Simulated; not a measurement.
# Tm2In2S4O2, a composed functional +U: a self-consistent calculation at fixed positions

Program: an electronic-structure code (development build), plane waves with its own PAW datasets. The cell is a known structure type with other elements put in, at an estimated volume. It was generated, and needn't be a real material.

## Input

Lengths are in Å, energies in eV and positions fractional. Keys for the starting density, mixing and convergence are left out.

```yaml
crystal:
  lattice:
    - [3.901153, 0.0, 0.0]
    - [0.0, 3.895456, 0.0]
    - [0.0, 0.0, 12.425478]
  atoms:
    - { symbol: Tm, position: [0.25, 0.25, 0.09857] }
    - { symbol: Tm, position: [0.75, 0.75, 0.90143] }
    - { symbol: In, position: [0.25, 0.25, 0.60786] }
    - { symbol: In, position: [0.75, 0.75, 0.39214] }
    - { symbol: S, position: [0.25, 0.25, 0.408] }
    - { symbol: S, position: [0.75, 0.75, 0.592] }
    - { symbol: S, position: [0.25, 0.25, 0.7961] }
    - { symbol: S, position: [0.75, 0.75, 0.2039] }
    - { symbol: O, position: [0.75, 0.25, 0.0] }
    - { symbol: O, position: [0.25, 0.75, 0.0] }
kpoints:
  mp_grid: { grid: [5, 5, 2], shift: [0.5, 0.5, 0.5] }
magnetization:
  spin_polarized: false
scf:
  occupations: { method: gaussian, width: 0.0235 }
hamiltonian:
  pseudopotentials: { kind: paw }
  xc:
    exchange: { pbe: { weight: 1.0, kappa: 1.138, mu: 0.1323 } }
    correlation: pbe
  hubbard:
    projectors: all-electron-ortho-atomic
    sites:
      - { species: In, l: d, u_eff: 7.46 }
      - { species: O, l: p, u_eff: 2.03 }
basis:
  ecutwfc: 420
```

## Result

- Free energy: -41314.3690 eV per cell, -4131.4369 eV per atom (its zero depends on the PAW datasets)
- Energy extrapolated to zero smearing: -41314.3599 eV per cell
- Valence electrons: 108
- k-points at the start of the run: 9
- Spin: not polarised

Electrons near each atom are the smooth valence density's integral over a sphere (radii in Å: Tm 1.40, In 1.40, S 1.32, O 0.95). The spheres may overlap, only waves up to 11 Å⁻¹ are summed, and the values aren't ionic charges.

| Atom | Electrons |
|---|---|
| Tm 1 | 20.84 |
| Tm 2 | 20.84 |
| In 3 | 11.50 |
| In 4 | 11.50 |
| S 5 | 5.35 |
| S 6 | 5.35 |
| S 7 | 5.34 |
| S 8 | 5.34 |
| O 9 | 5.64 |
| O 10 | 5.64 |

Eigenvalues of the Hubbard occupation matrices (for one spin):

- In 3 4d: 1.00 1.00 1.00 1.00 1.00
- In 4 4d: 1.00 1.00 1.00 1.00 1.00
- O 9 2p: 0.80 0.80 0.83
- O 10 2p: 0.80 0.80 0.83

Long-wave Fourier components of the smooth valence density, as its integral over the cell times exp(-iG·r), in electrons:

| h k l | d, Å | Re | Im |
|---|---|---|---|
| 0 0 1 | 12.425 | 22.5 | 0.00 |
| 0 0 2 | 6.213 | 25.1 | 0.00 |
| 0 0 3 | 4.142 | 3.76 | 0.00 |
| 1 0 1 | 3.722 | -6.18 | 0.00 |
| 1 0 -1 | 3.722 | 6.18 | 0.00 |
| 0 1 1 | 3.717 | -6.18 | 0.00 |
| 0 1 -1 | 3.717 | 6.18 | 0.00 |
| 1 0 2 | 3.304 | -38.2 | 0.00 |
| 1 0 -2 | 3.304 | 38.2 | 0.00 |
| 0 1 2 | 3.300 | -38.2 | 0.00 |
| 0 1 -2 | 3.300 | 38.2 | 0.00 |
| 0 0 4 | 3.106 | -31.3 | 0.00 |
| 1 0 3 | 2.840 | -24.3 | 0.00 |
| 1 0 -3 | 2.840 | 24.3 | 0.00 |

This state isn't known to be the ground state.
